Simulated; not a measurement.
# Ca4Pd12O16, a composed functional: a self-consistent calculation at fixed positions

Program: an electronic-structure code (development build), plane waves with its own PAW datasets. The cell is a slab in vacuum. It was generated, and needn't be a real material.

## Input

Lengths are in Å, energies in eV and positions fractional. Keys for the starting density, mixing and convergence are left out.

```yaml
crystal:
  lattice:
    - [5.822756, 0.0, 0.0]
    - [0.468139, -5.640546, 0.0]
    - [0.0, 0.0, 22.43158]
  atoms:
    - { symbol: Ca, position: [0.032302, 0.029781, 0.213168] }
    - { symbol: Ca, position: [0.056857, 0.080429, 0.477812] }
    - { symbol: Ca, position: [0.494715, 0.522735, 0.098084] }
    - { symbol: Ca, position: [0.546636, 0.538473, 0.3495] }
    - { symbol: Pd, position: [0.00595, 0.239279, 0.086295] }
    - { symbol: Pd, position: [0.043661, 0.336549, 0.350504] }
    - { symbol: Pd, position: [0.748799, 0.557699, 0.225981] }
    - { symbol: Pd, position: [0.766712, 0.596691, 0.477828] }
    - { symbol: Pd, position: [0.017029, 0.796294, 0.096314] }
    - { symbol: Pd, position: [0.021922, 0.783256, 0.351106] }
    - { symbol: Pd, position: [0.23275, 0.529782, 0.21983] }
    - { symbol: Pd, position: [0.260845, 0.577283, 0.47327] }
    - { symbol: Pd, position: [0.526855, 0.015119, 0.158501] }
    - { symbol: Pd, position: [0.532718, 0.071973, 0.416196] }
    - { symbol: Pd, position: [0.53308, 0.001543, 0.027326] }
    - { symbol: Pd, position: [0.51094, 0.020673, 0.279863] }
    - { symbol: O, position: [0.261202, 0.244181, 0.031424] }
    - { symbol: O, position: [0.261128, 0.282829, 0.277215] }
    - { symbol: O, position: [0.707088, 0.26752, 0.15573] }
    - { symbol: O, position: [0.789314, 0.284919, 0.409867] }
    - { symbol: O, position: [0.756196, 0.757062, 0.035929] }
    - { symbol: O, position: [0.754452, 0.804461, 0.276287] }
    - { symbol: O, position: [0.249355, 0.762826, 0.16428] }
    - { symbol: O, position: [0.292309, 0.817007, 0.40454] }
    - { symbol: O, position: [0.759242, 0.800648, 0.161632] }
    - { symbol: O, position: [0.784444, 0.79767, 0.408978] }
    - { symbol: O, position: [0.240375, 0.73974, 0.039073] }
    - { symbol: O, position: [0.244177, 0.78166, 0.288751] }
    - { symbol: O, position: [0.254818, 0.241746, 0.149102] }
    - { symbol: O, position: [0.280484, 0.314503, 0.412157] }
    - { symbol: O, position: [0.754508, 0.262224, 0.03513] }
    - { symbol: O, position: [0.765598, 0.303828, 0.283283] }
kpoints:
  mp_grid: { grid: [3, 3, 1], shift: [0.0, 0.5, 0.0] }
magnetization:
  spin_polarized: false
scf:
  occupations: { method: fermi_dirac, width: 0.0746 }
  lower_state_search: "off"
hamiltonian:
  pseudopotentials: { kind: paw }
  xc: { exchange: { b88: 0.29, slater: 0.71 }, correlation: lyp }
basis:
  ecutwfc: 420
```

## Result

- Free energy: -98111.3001 eV per cell, -3065.9781 eV per atom (its zero depends on the PAW datasets)
- Energy extrapolated to zero smearing: -98111.1002 eV per cell
- Valence electrons: 352
- k-points at the start of the run: 5
- Spin: not polarised

Electrons near each atom are the smooth valence density's integral over a sphere (radii in Å: Ca 1.40, Pd 1.40, O 0.95). The spheres may overlap, only waves up to 11 Å⁻¹ are summed, and the values aren't ionic charges.

| Atom | Electrons |
|---|---|
| Ca 1 | 8.75 |
| Ca 2 | 8.45 |
| Ca 3 | 8.70 |
| Ca 4 | 8.66 |
| Pd 5 | 17.75 |
| Pd 6 | 17.60 |
| Pd 7 | 18.00 |
| Pd 8 | 17.26 |
| Pd 9 | 17.79 |
| Pd 10 | 17.88 |
| Pd 11 | 17.91 |
| Pd 12 | 17.31 |
| Pd 13 | 18.34 |
| Pd 14 | 17.64 |
| Pd 15 | 17.56 |
| Pd 16 | 17.80 |
| O 17 | 5.51 |
| O 18 | 5.70 |
| O 19 | 5.66 |
| O 20 | 5.62 |
| O 21 | 5.57 |
| O 22 | 5.83 |
| O 23 | 5.77 |
| O 24 | 5.61 |
| O 25 | 5.84 |
| O 26 | 5.71 |
| O 27 | 5.55 |
| O 28 | 5.65 |
| O 29 | 5.66 |
| O 30 | 5.72 |
| O 31 | 5.56 |
| O 32 | 5.61 |

Long-wave Fourier components of the smooth valence density, as its integral over the cell times exp(-iG·r), in electrons:

| h k l | d, Å | Re | Im |
|---|---|---|---|
| 0 0 1 | 22.432 | -5.32 | -219 |
| 0 0 2 | 11.216 | 6.66 | -2.27 |
| 0 0 3 | 7.477 | -8.40 | -72.1 |
| 1 0 0 | 5.803 | 1.48 | -1.15 |
| 0 1 0 | 5.641 | 5.48 | 12.9 |
| 1 0 1 | 5.618 | -9.26 | 1.79 |
| 1 0 -1 | 5.618 | -6.04 | 5.52 |
| 0 0 4 | 5.608 | 7.71 | 2.25 |
| 0 1 1 | 5.470 | 37.3 | -12.2 |
| 0 1 -1 | 5.470 | 23.9 | -5.90 |
| 1 0 2 | 5.154 | 3.63 | 1.81 |
| 1 0 -2 | 5.154 | -0.04 | 0.23 |
| 0 1 2 | 5.039 | 5.58 | -11.6 |
| 0 1 -2 | 5.039 | 4.45 | 11.2 |

This state isn't known to be the ground state.
